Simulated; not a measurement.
# CoAg2O2, PBE: a self-consistent calculation at fixed positions

Program: an electronic-structure code (development build), plane waves with its own PAW datasets. The cell is a known structure type with other elements put in, at an estimated volume. It was generated, and needn't be a real material.

## Input

Lengths are in Å, energies in eV and positions fractional. Keys for the starting density, mixing and convergence are left out.

```yaml
crystal:
  lattice:
    - [2.9655, 0.0, 0.0]
    - [-1.48275, 2.5682, 0.0]
    - [-1.48275, 0.856067, 8.137098]
  atoms:
    - { symbol: Co, position: [0.0, 0.0, 0.0] }
    - { symbol: Ag, position: [0.21395, 0.78605, 0.64185] }
    - { symbol: Ag, position: [0.78605, 0.21395, 0.35815] }
    - { symbol: O, position: [0.37589, 0.62411, 0.12767] }
    - { symbol: O, position: [0.62411, 0.37589, 0.87233] }
kpoints:
  mp_grid: { grid: [7, 7, 3], shift: [0.5, 0.5, 0.5] }
magnetization:
  spin_polarized: false
scf:
  occupations: { method: fermi_dirac }
  lower_state_search: "off"
hamiltonian:
  pseudopotentials: { kind: paw }
  xc: pbe
basis:
  ecutwfc: 420
```

## Result

- Free energy: -21439.7004 eV per cell, -4287.9401 eV per atom (its zero depends on the PAW datasets)
- Energy extrapolated to zero smearing: -21439.6728 eV per cell
- Valence electrons: 67
- k-points at the start of the run: 44
- Spin: not polarised

Electrons near each atom are the smooth valence density's integral over a sphere (radii in Å: Co 1.39, Ag 1.40, O 0.95). The spheres may overlap, only waves up to 11 Å⁻¹ are summed, and the values aren't ionic charges.

| Atom | Electrons |
|---|---|
| Co 1 | 17.17 |
| Ag 2 | 17.99 |
| Ag 3 | 17.99 |
| O 4 | 5.58 |
| O 5 | 5.58 |

Long-wave Fourier components of the smooth valence density, as its integral over the cell times exp(-iG·r), in electrons:

| h k l | d, Å | Re | Im |
|---|---|---|---|
| 0 0 1 | 8.137 | 1.74 | 0.00 |
| 0 0 2 | 4.069 | 7.60 | 0.00 |
| 0 0 3 | 2.712 | 26.5 | 0.00 |
| 1 0 0 | 2.554 | 10.8 | 0.00 |
| 0 1 0 | 2.554 | 10.8 | 0.00 |
| 1 -1 -1 | 2.554 | 10.8 | 0.00 |
| 1 0 -1 | 2.513 | -8.18 | 0.00 |
| 1 -1 0 | 2.513 | -8.18 | 0.00 |
| 0 1 1 | 2.513 | -8.18 | 0.00 |
| 1 0 1 | 2.367 | 16.2 | 0.00 |
| 1 -1 -2 | 2.367 | 16.2 | 0.00 |
| 0 1 -1 | 2.367 | 16.2 | 0.00 |
| 0 1 2 | 2.273 | 33.5 | 0.00 |
| 1 0 -2 | 2.273 | 33.5 | 0.00 |

This state isn't known to be the ground state.
